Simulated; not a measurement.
# F6TiAg, PBEsol +U: a self-consistent calculation at fixed positions

Program: an electronic-structure code (development build), plane waves with its own PAW datasets. The cell matches entry 1509334 of the Crystallography Open Database, at 1.030 times its volume per atom.

## Input

Lengths are in Å, energies in eV and positions fractional. Keys for the starting density, mixing and convergence are left out.

```yaml
crystal:
  lattice:
    - [5.210287, 0.0, 0.0]
    - [-2.484217, 4.581074, 0.0]
    - [-0.127006, -3.026238, 4.864379]
  symmetry: { detect: false, time_reversal: true }
  atoms:
    - { symbol: F, position: [0.5802, 0.4397, 0.7236] }
    - { symbol: F, position: [0.4198, 0.5603, 0.2764] }
    - { symbol: Ti, position: [0.5, 0.0, 0.5], spin: 1.0 }
    - { symbol: F, position: [0.2685, 0.8775, 0.7277] }
    - { symbol: F, position: [0.7315, 0.1225, 0.2723] }
    - { symbol: F, position: [0.8632, 0.1258, 0.7329] }
    - { symbol: F, position: [0.1368, 0.8742, 0.2671] }
    - { symbol: Ag, position: [0.0, 0.0, 0.0] }
kpoints:
  mp_grid: { grid: [4, 5, 4], shift: [0.0, 0.5, 0.5] }
magnetization:
  spin_polarized: true
scf:
  occupations: { method: cold, width: 0.1336 }
  lower_state_search: "off"
hamiltonian:
  pseudopotentials: { kind: paw }
  xc: pbesol
  hubbard:
    projectors: all-electron-ortho-atomic
    sites:
      - { l: p, u_eff: 0.0, site: 0 }
      - { l: p, u_eff: 0.0, site: 1 }
      - { l: d, u_eff: 5.15, site: 2 }
      - { l: p, u_eff: 0.0, site: 3 }
      - { l: p, u_eff: 0.0, site: 4 }
      - { l: p, u_eff: 0.0, site: 5 }
      - { l: p, u_eff: 0.0, site: 6 }
    v: [{ species: [Ti, F], l: [d, p], v: 1.39, r_cut: 2.234 }]
basis:
  ecutwfc: 420
```

## Result

- Free energy: -14799.7892 eV per cell, -1849.9737 eV per atom (its zero depends on the PAW datasets)
- Energy extrapolated to zero smearing: -14799.7901 eV per cell
- Valence electrons: 73
- k-points at the start of the run: 40
- Spin: collinear
- Total spin moment of the cell: about 1.0 μB

Electrons near each atom are the smooth valence density's integral over a sphere (radii in Å: F 0.96, Ti 1.40, Ag 1.40). The spheres may overlap, only waves up to 11 Å⁻¹ are summed, and the values aren't ionic charges. The spin moments are the program's own, from other spheres that don't overlap.

| Atom | Electrons | Spin moment, μB |
|---|---|---|
| F 1 | 6.70 | 0.03 |
| F 2 | 6.70 | 0.03 |
| Ti 3 | 12.06 | 0.00 |
| F 4 | 6.68 | 0.07 |
| F 5 | 6.68 | 0.07 |
| F 6 | 6.69 | 0.09 |
| F 7 | 6.69 | 0.09 |
| Ag 8 | 17.79 | 0.57 |

Long-wave Fourier components of the smooth valence density, as the integral over the cell of the density times exp(-iG·r), in electrons:

| h k l | d, Å | Re | Im |
|---|---|---|---|
| 0 0 1 | 4.864 | 1.24 | 0.00 |
| 0 1 -1 | 4.364 | 1.30 | 0.00 |
| 1 0 0 | 4.363 | 2.09 | 0.00 |
| 1 -1 0 | 4.294 | 3.65 | 0.00 |
| 0 1 0 | 3.890 | 28.6 | 0.00 |
| 1 0 -1 | 3.889 | 26.8 | 0.00 |
| 1 -1 1 | 3.797 | 27.4 | 0.00 |
| 0 1 -2 | 2.846 | 14.4 | 0.00 |
| 1 0 1 | 2.846 | 17.1 | 0.00 |
| 1 -1 -1 | 2.844 | 14.6 | 0.00 |
| 1 1 -1 | 2.665 | 5.72 | 0.00 |
| 1 -2 1 | 2.605 | 3.58 | 0.00 |
| 2 -1 0 | 2.604 | 2.28 | 0.00 |
| 0 1 1 | 2.468 | 8.19 | 0.00 |

This state isn't known to be the ground state.
